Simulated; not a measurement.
# Co4Ir4B4, r2SCAN: a self-consistent calculation at fixed positions

Program: an electronic-structure code (development build), plane waves with its own PAW datasets. The cell is a known structure type with other elements put in, at an estimated volume. It was generated, and needn't be a real material.

## Input

Lengths are in Å, energies in eV and positions fractional. Keys for the starting density, mixing and convergence are left out.

```yaml
crystal:
  lattice:
    - [0.0, 4.545215, 3.036764]
    - [0.0, -4.545215, 3.036764]
    - [5.196659, 0.0, -3.036764]
  atoms:
    - { symbol: Co, position: [0.5, 0.5, 0.0] }
    - { symbol: Co, position: [0.0, 0.5, 0.5] }
    - { symbol: Co, position: [0.0, 0.5, 0.0] }
    - { symbol: Co, position: [0.0, 0.0, 0.5] }
    - { symbol: Ir, position: [0.50734, 0.25734, 0.51468] }
    - { symbol: Ir, position: [0.24266, 0.99266, 0.98532] }
    - { symbol: Ir, position: [0.49266, 0.74266, 0.48532] }
    - { symbol: Ir, position: [0.75734, 0.00734, 0.01468] }
    - { symbol: B, position: [0.198, 0.302, 0.25] }
    - { symbol: B, position: [0.552, 0.948, 0.25] }
    - { symbol: B, position: [0.802, 0.698, 0.75] }
    - { symbol: B, position: [0.448, 0.052, 0.75] }
kpoints:
  mp_grid: { grid: [4, 4, 4], shift: [0.0, 0.0, 0.0] }
magnetization:
  spin_polarized: false
scf:
  occupations: { method: fermi_dirac }
  lower_state_search: "off"
hamiltonian:
  pseudopotentials: { kind: paw }
  xc: r2scan
basis:
  ecutwfc: 500
```

## Result

- Free energy: -68944.7109 eV per cell, -5745.3926 eV per atom (its zero depends on the PAW datasets)
- Energy extrapolated to zero smearing: -68944.4145 eV per cell
- Valence electrons: 148
- k-points at the start of the run: 18
- Spin: not polarised

Electrons near each atom are the smooth valence density's integral over a sphere (radii in Å: Co 1.39, Ir 1.40, B 1.15). The spheres may overlap, only waves up to 11 Å⁻¹ are summed, and the values aren't ionic charges.

| Atom | Electrons |
|---|---|
| Co 1 | 16.51 |
| Co 2 | 16.51 |
| Co 3 | 16.51 |
| Co 4 | 16.51 |
| Ir 5 | 16.57 |
| Ir 6 | 16.57 |
| Ir 7 | 16.57 |
| Ir 8 | 16.57 |
| B 9 | 3.38 |
| B 10 | 3.38 |
| B 11 | 3.38 |
| B 12 | 3.38 |

Long-wave Fourier components of the smooth valence density, as its integral over the cell times exp(-iG·r), in electrons:

| h k l | d, Å | Re | Im |
|---|---|---|---|
| 0 1 0 | 4.542 | -1.55 | 0.00 |
| 0 1 -1 | 4.542 | -1.55 | 0.00 |
| 1 0 0 | 4.542 | 1.55 | 0.00 |
| 1 0 -1 | 4.542 | -1.55 | 0.00 |
| 1 -1 1 | 3.421 | 8.09 | 0.00 |
| 1 -1 -1 | 3.421 | -8.09 | 0.00 |
| 0 1 1 | 2.857 | -4.75 | 0.00 |
| 0 1 -2 | 2.857 | -4.75 | 0.00 |
| 1 0 1 | 2.857 | -4.75 | 0.00 |
| 1 0 -2 | 2.857 | 4.75 | 0.00 |
| 1 -2 0 | 2.624 | 36.8 | 0.00 |
| 1 -2 1 | 2.624 | -36.8 | 0.00 |
| 2 -1 0 | 2.624 | -36.8 | 0.00 |
| 2 -1 -1 | 2.624 | -36.8 | 0.00 |

This state isn't known to be the ground state.
